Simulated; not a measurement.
# La2Si4C4, r2SCAN: a self-consistent calculation at fixed positions

Program: an electronic-structure code (development build), plane waves with its own PAW datasets. The cell is a slab in vacuum. It was generated, and needn't be a real material.

## Input

Lengths are in Å, energies in eV and positions fractional. Keys for the starting density, mixing and convergence are left out.

```yaml
crystal:
  lattice:
    - [5.736188, 0.0, 0.0]
    - [-0.004781, 5.743505, 0.0]
    - [0.0, 0.0, 16.478459]
  atoms:
    - { symbol: La, position: [0.989916, 0.018876, 0.186267] }
    - { symbol: La, position: [0.460571, 0.490907, 0.191814] }
    - { symbol: Si, position: [0.384423, 0.872757, 0.078933] }
    - { symbol: Si, position: [0.150033, 0.330141, 0.068383] }
    - { symbol: Si, position: [0.633207, 0.153546, 0.067183] }
    - { symbol: Si, position: [0.869188, 0.603378, 0.065064] }
    - { symbol: C, position: [0.154878, 0.673309, 0.056007] }
    - { symbol: C, position: [0.325402, 0.159464, 0.075054] }
    - { symbol: C, position: [0.852756, 0.334618, 0.069978] }
    - { symbol: C, position: [0.639998, 0.82637, 0.063294] }
kpoints:
  mp_grid: { grid: [3, 3, 1], shift: [0.5, 0.0, 0.0] }
magnetization:
  spin_polarized: false
scf:
  occupations: { method: fermi_dirac }
  lower_state_search: "off"
hamiltonian:
  pseudopotentials: { kind: paw }
  xc: r2scan
basis:
  ecutwfc: 500
```

## Result

- Free energy: -16079.9989 eV per cell, -1607.9999 eV per atom (its zero depends on the PAW datasets)
- Energy extrapolated to zero smearing: -16079.9077 eV per cell
- Valence electrons: 54
- k-points at the start of the run: 5
- Spin: not polarised

Electrons near each atom are the smooth valence density's integral over a sphere (radii in Å: La 1.40, Si 1.40, C 1.06). The spheres may overlap, only waves up to 11 Å⁻¹ are summed, and the values aren't ionic charges.

| Atom | Electrons |
|---|---|
| La 1 | 8.27 |
| La 2 | 8.26 |
| Si 3 | 5.79 |
| Si 4 | 5.71 |
| Si 5 | 5.03 |
| Si 6 | 5.39 |
| C 7 | 4.18 |
| C 8 | 4.80 |
| C 9 | 4.72 |
| C 10 | 4.41 |

Long-wave Fourier components of the smooth valence density, as its integral over the cell times exp(-iG·r), in electrons:

| h k l | d, Å | Re | Im |
|---|---|---|---|
| 0 0 1 | 16.479 | 36.2 | -32.4 |
| 0 0 2 | 8.239 | 5.27 | -34.5 |
| 0 1 0 | 5.744 | 0.06 | -2.07 |
| 1 0 0 | 5.736 | 0.10 | -2.07 |
| 0 0 3 | 5.493 | -7.43 | -17.4 |
| 0 1 1 | 5.423 | -1.74 | -1.11 |
| 0 1 -1 | 5.423 | 2.15 | -0.78 |
| 1 0 1 | 5.417 | -1.36 | -0.80 |
| 1 0 -1 | 5.417 | 1.98 | -1.19 |
| 0 1 2 | 4.712 | -1.93 | 0.35 |
| 0 1 -2 | 4.712 | 1.99 | 1.83 |
| 1 0 2 | 4.708 | -0.89 | 0.75 |
| 1 0 -2 | 4.708 | 1.90 | 0.81 |
| 0 0 4 | 4.120 | -2.59 | -7.44 |

This state isn't known to be the ground state.
